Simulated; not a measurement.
# O6V2Cu2, r2SCAN +U: a self-consistent calculation at fixed positions

Program: an electronic-structure code (development build), plane waves with its own PAW datasets. The cell matches entry 1526340 of the Crystallography Open Database, at 1.014 times its volume per atom.

## Input

Lengths are in Å, energies in eV and positions fractional. Keys for the starting density, mixing and convergence are left out.

```yaml
crystal:
  lattice:
    - [4.98720114, 0.0, 0.0]
    - [2.38494817, 4.87475153, 0.0]
    - [-4.8344288, 2.30382052, 8.29742249]
  atoms:
    - { symbol: O, position: [0.3546, 0.2248, 0.48585] }
    - { symbol: O, position: [0.3546, 0.2248, 0.98585] }
    - { symbol: V, position: [0.2087, 0.9368, 0.426] }
    - { symbol: V, position: [0.2087, 0.9368, 0.926] }
    - { symbol: O, position: [0.0112, 0.7636, 0.2814] }
    - { symbol: O, position: [0.0112, 0.7636, 0.7814] }
    - { symbol: O, position: [0.2734, 0.7679, 0.10365] }
    - { symbol: O, position: [0.2734, 0.7679, 0.60365] }
    - { symbol: Cu, position: [0.2214, 0.429, 0.1806] }
    - { symbol: Cu, position: [0.2214, 0.429, 0.6806] }
kpoints:
  mp_grid: { grid: [5, 4, 2], shift: [0.0, 0.5, 0.5] }
magnetization:
  spin_polarized: true
scf:
  occupations: { method: gaussian, width: 0.1792 }
hamiltonian:
  pseudopotentials: { kind: paw }
  xc: r2scan
  hubbard:
    projectors: all-electron-ortho-atomic
    sites:
      - { species: Cu, l: d, u: 2.45, j: 0.64 }
      - { species: V, l: d, u: 2.55, j: 0.45 }
basis:
  ecutwfc: 500
```

## Result

- Free energy: -22493.8913 eV per cell, -2249.3891 eV per atom (its zero depends on the PAW datasets)
- Energy extrapolated to zero smearing: -22493.8688 eV per cell
- Valence electrons: 100
- k-points at the start of the run: 20
- Spin: collinear
- Total spin moment of the cell: about 0.0 μB

Electrons near each atom are the smooth valence density's integral over a sphere (radii in Å: O 0.95, V 1.40, Cu 1.40). The spheres may overlap, only waves up to 11 Å⁻¹ are summed, and the values aren't ionic charges. The spin moments are the program's own, from other spheres that don't overlap.

| Atom | Electrons | Spin moment, μB |
|---|---|---|
| O 1 | 5.44 | -0.41 |
| O 2 | 5.44 | -0.41 |
| V 3 | 12.68 | 0.98 |
| V 4 | 12.68 | 0.98 |
| O 5 | 5.53 | -0.40 |
| O 6 | 5.53 | -0.40 |
| O 7 | 5.55 | -0.34 |
| O 8 | 5.55 | -0.34 |
| Cu 9 | 17.87 | -0.35 |
| Cu 10 | 17.87 | -0.35 |

Long-wave Fourier components of the smooth valence density, as the integral over the cell of the density times exp(-iG·r), in electrons:

| h k l | d, Å | Re | Im |
|---|---|---|---|
| 0 1 0 | 4.697 | -7.32 | 4.59 |
| 0 0 2 | 4.149 | -5.50 | -13.4 |
| 1 0 -2 | 4.109 | 0.43 | -5.20 |
| 1 1 0 | 4.108 | -4.48 | 23.6 |
| 1 0 0 | 3.764 | 12.8 | -67.5 |
| 1 1 -2 | 3.643 | -12.8 | -42.5 |
| 0 1 2 | 3.628 | 20.8 | 30.7 |
| 0 1 -2 | 2.764 | 33.4 | -32.7 |
| 1 -1 -2 | 2.734 | -40.0 | -26.3 |
| 1 2 0 | 2.686 | 35.1 | -3.01 |
| 1 1 2 | 2.505 | 29.5 | -13.6 |
| 2 1 -2 | 2.492 | -26.3 | -8.63 |
| 1 0 -4 | 2.469 | -36.5 | 7.11 |
| 1 -1 0 | 2.407 | 2.74 | -1.15 |

This state isn't known to be the ground state.
